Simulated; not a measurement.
# Ni2P2, r2SCAN: a self-consistent calculation at fixed positions

Program: an electronic-structure code (development build), plane waves with its own PAW datasets. The cell is a known structure type with other elements put in, at an estimated volume. It was generated, and needn't be a real material.

## Input

Lengths are in Å, energies in eV and positions fractional. Keys for the starting density, mixing and convergence are left out.

```yaml
crystal:
  lattice:
    - [4.84208746, 2.42104373, 2.42104373]
    - [2.42104373, 4.84208746, 2.42104373]
    - [2.42104373, 2.42104373, 4.84208746]
  atoms:
    - { symbol: Ni, position: [0.0, 0.0, 0.0], spin: 3.0 }
    - { symbol: Ni, position: [0.5, 0.5, 0.5], spin: 3.0 }
    - { symbol: P, position: [0.25, 0.25, 0.25] }
    - { symbol: P, position: [0.75, 0.75, 0.75] }
kpoints:
  mp_grid: { grid: [6, 6, 6], shift: [0.5, 0.5, 0.5] }
magnetization:
  spin_polarized: true
scf:
  occupations: { method: fermi_dirac, width: 0.0407 }
hamiltonian:
  pseudopotentials: { kind: paw }
  xc: r2scan
basis:
  ecutwfc: 500
```

## Result

- Free energy: -13209.1031 eV per cell, -3302.2758 eV per atom (its zero depends on the PAW datasets)
- Energy extrapolated to zero smearing: -13209.0963 eV per cell
- Valence electrons: 46
- k-points at the start of the run: 28
- Spin: collinear, with every site's spin moment under 0.01 μB

Electrons near each atom are the smooth valence density's integral over a sphere (radii in Å: Ni 1.38, P 1.39). The spheres may overlap, only waves up to 11 Å⁻¹ are summed, and the values aren't ionic charges.

| Atom | Electrons |
|---|---|
| Ni 1 | 17.70 |
| Ni 2 | 17.70 |
| P 3 | 4.55 |
| P 4 | 4.55 |

Long-wave Fourier components of the smooth valence density, as the integral over the cell of the density times exp(-iG·r), in electrons:

| h k l | d, Å | Re | Im |
|---|---|---|---|
| 1 0 1 | 2.796 | 23.4 | 0.00 |
| 1 1 0 | 2.796 | 23.4 | 0.00 |
| 2 2 2 | 2.796 | 23.3 | 0.00 |
| 0 1 1 | 2.796 | 23.4 | 0.00 |
| 1 2 1 | 2.421 | 25.9 | 0.00 |
| 2 1 1 | 2.421 | 25.9 | 0.00 |
| 1 1 2 | 2.421 | 25.9 | 0.00 |
| 3 3 2 | 1.712 | 18.1 | 0.00 |
| 0 1 -1 | 1.712 | 18.1 | 0.00 |
| 2 3 3 | 1.712 | 18.1 | 0.00 |
| 3 2 3 | 1.712 | 18.1 | 0.00 |
| 1 0 -1 | 1.712 | 18.1 | 0.00 |
| 1 -1 0 | 1.712 | 18.1 | 0.00 |
| 2 3 1 | 1.460 | 15.6 | 0.00 |

This state isn't known to be the ground state.
